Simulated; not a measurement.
# Zr2P2, HSE06: a self-consistent calculation at fixed positions

Program: an electronic-structure code (development build), plane waves with its own PAW datasets. The cell is strained, with displaced atoms. It was generated, and needn't be a real material.

## Input

Lengths are in Å, energies in eV and positions fractional. Keys for the starting density, mixing and convergence are left out.

```yaml
crystal:
  lattice:
    - [-2.616669, 0.034776, 2.613771]
    - [2.516843, 0.030628, 2.513946]
    - [-0.004149, 5.131561, 0.065404]
  atoms:
    - { symbol: Zr, position: [0.054701, 0.986706, 0.054291] }
    - { symbol: Zr, position: [0.448702, 0.478744, 0.56139] }
    - { symbol: P, position: [0.005272, 0.048276, 0.490247] }
    - { symbol: P, position: [0.477104, 0.547758, 0.022755] }
kpoints:
  mp_grid: { grid: [3, 3, 2], shift: [0, 0, 0] }
magnetization:
  spin_polarized: false
scf:
  occupations: { method: fermi_dirac }
hamiltonian:
  pseudopotentials: { kind: paw }
  xc: hse06
basis:
  ecutwfc: 420
```

## Result

The hybrid ran on the mesh above. Its free energy and density were then corrected to a 5×5×4 mesh, by adding the change that a PBE run showed between the two meshes.

- Free energy: -9887.7362 eV per cell, -2471.9340 eV per atom (its zero depends on the PAW datasets)
- Valence electrons: 34
- k-points at the start of the run: 10
- Spin: not polarised

Electrons near each atom are the smooth valence density's integral over a sphere (radii in Å: Zr 1.40, P 1.39). The spheres may overlap, only waves up to 11 Å⁻¹ are summed, and the values aren't ionic charges.

| Atom | Electrons |
|---|---|
| Zr 1 | 10.54 |
| Zr 2 | 10.37 |
| P 3 | 5.27 |
| P 4 | 5.26 |

Long-wave Fourier components of the smooth valence density, as its integral over the cell times exp(-iG·r), in electrons:

| h k l | d, Å | Re | Im |
|---|---|---|---|
| 0 0 1 | 5.130 | 0.12 | -0.36 |
| 1 0 0 | 3.698 | -0.01 | -5.39 |
| 0 1 0 | 3.557 | 0.07 | -0.36 |
| 1 0 1 | 3.027 | 6.79 | -4.31 |
| 1 0 -1 | 2.973 | 6.72 | 3.49 |
| 0 1 1 | 2.947 | 7.84 | -1.72 |
| 0 1 -1 | 2.900 | 6.81 | 6.18 |
| 1 -1 0 | 2.565 | 11.4 | -0.23 |
| 0 0 2 | 2.565 | 9.48 | -6.52 |
| 1 1 0 | 2.562 | 11.3 | 0.25 |
| 1 1 1 | 2.316 | -0.59 | -2.64 |
| 1 -1 1 | 2.295 | -1.08 | -2.02 |
| 1 -1 -1 | 2.294 | 0.43 | -2.22 |
| 1 1 -1 | 2.269 | 1.41 | -2.28 |

This state isn't known to be the ground state.
